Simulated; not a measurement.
# Pr2O4, PBE: a self-consistent calculation at fixed positions

Program: an electronic-structure code (development build), plane waves with its own PAW datasets. The cell is a known structure type with other elements put in, at an estimated volume. It was generated, and needn't be a real material.

## Input

Lengths are in Å, energies in eV and positions fractional. Keys for the starting density, mixing and convergence are left out.

```yaml
crystal:
  lattice:
    - [2.71168072, 2.71168072, 0.0]
    - [-2.71168072, 2.71168072, 0.0]
    - [0.0, 0.0, 5.42336144]
  atoms:
    - { symbol: Pr, position: [0.0, 0.0, 0.0], spin: 1.0 }
    - { symbol: Pr, position: [0.5, 0.5, 0.5], spin: 1.0 }
    - { symbol: O, position: [0.5, 0.0, 0.25] }
    - { symbol: O, position: [0.0, 0.5, 0.75] }
    - { symbol: O, position: [0.5, 0.0, 0.75] }
    - { symbol: O, position: [0.0, 0.5, 0.25] }
kpoints:
  mp_grid: { grid: [5, 5, 4], shift: [0.5, 0.5, 0.5] }
magnetization:
  spin_polarized: true
scf:
  occupations: { method: fermi_dirac, width: 0.0116 }
hamiltonian:
  pseudopotentials: { kind: paw }
  xc: pbe
basis:
  ecutwfc: 420
```

## Result

- Free energy: -16148.1943 eV per cell, -2691.3657 eV per atom (its zero depends on the PAW datasets)
- Energy extrapolated to zero smearing: -16148.1929 eV per cell
- Valence electrons: 50
- k-points at the start of the run: 50 (the crystal's symmetry wasn't imposed)
- Spin: collinear
- Total spin moment of the cell: about 2.0 μB

Electrons near each atom are the smooth valence density's integral over a sphere (radii in Å: Pr 1.40, O 0.95). The spheres may overlap, only waves up to 11 Å⁻¹ are summed, and the values aren't ionic charges. The spin moments are the program's own, from other spheres that don't overlap.

| Atom | Electrons | Spin moment, μB |
|---|---|---|
| Pr 1 | 10.53 | 1.15 |
| Pr 2 | 10.53 | 1.15 |
| O 3 | 5.66 | -0.11 |
| O 4 | 5.66 | -0.11 |
| O 5 | 5.66 | -0.11 |
| O 6 | 5.66 | -0.11 |

Long-wave Fourier components of the smooth valence density, as its integral over the cell times exp(-iG·r), in electrons:

| h k l | d, Å | Re | Im |
|---|---|---|---|
| 0 1 1 | 3.131 | 11.8 | 0.00 |
| 0 1 -1 | 3.131 | 11.8 | 0.00 |
| 1 0 1 | 3.131 | 11.8 | 0.00 |
| 1 0 -1 | 3.131 | 11.8 | 0.00 |
| 0 0 2 | 2.712 | -7.37 | 0.00 |
| 1 1 0 | 2.712 | -7.38 | 0.00 |
| 1 -1 0 | 2.712 | -7.37 | 0.00 |
| 0 2 0 | 1.917 | 15.4 | 0.00 |
| 1 1 2 | 1.917 | 15.4 | 0.00 |
| 1 1 -2 | 1.917 | 15.4 | 0.00 |
| 1 -1 2 | 1.917 | 15.4 | 0.00 |
| 1 -1 -2 | 1.917 | 15.4 | 0.00 |
| 2 0 0 | 1.917 | 15.4 | 0.00 |
| 0 1 3 | 1.635 | 1.88 | 0.00 |

This state isn't known to be the ground state. An open f shell has many self-consistent states, and a run often ends in a higher one.
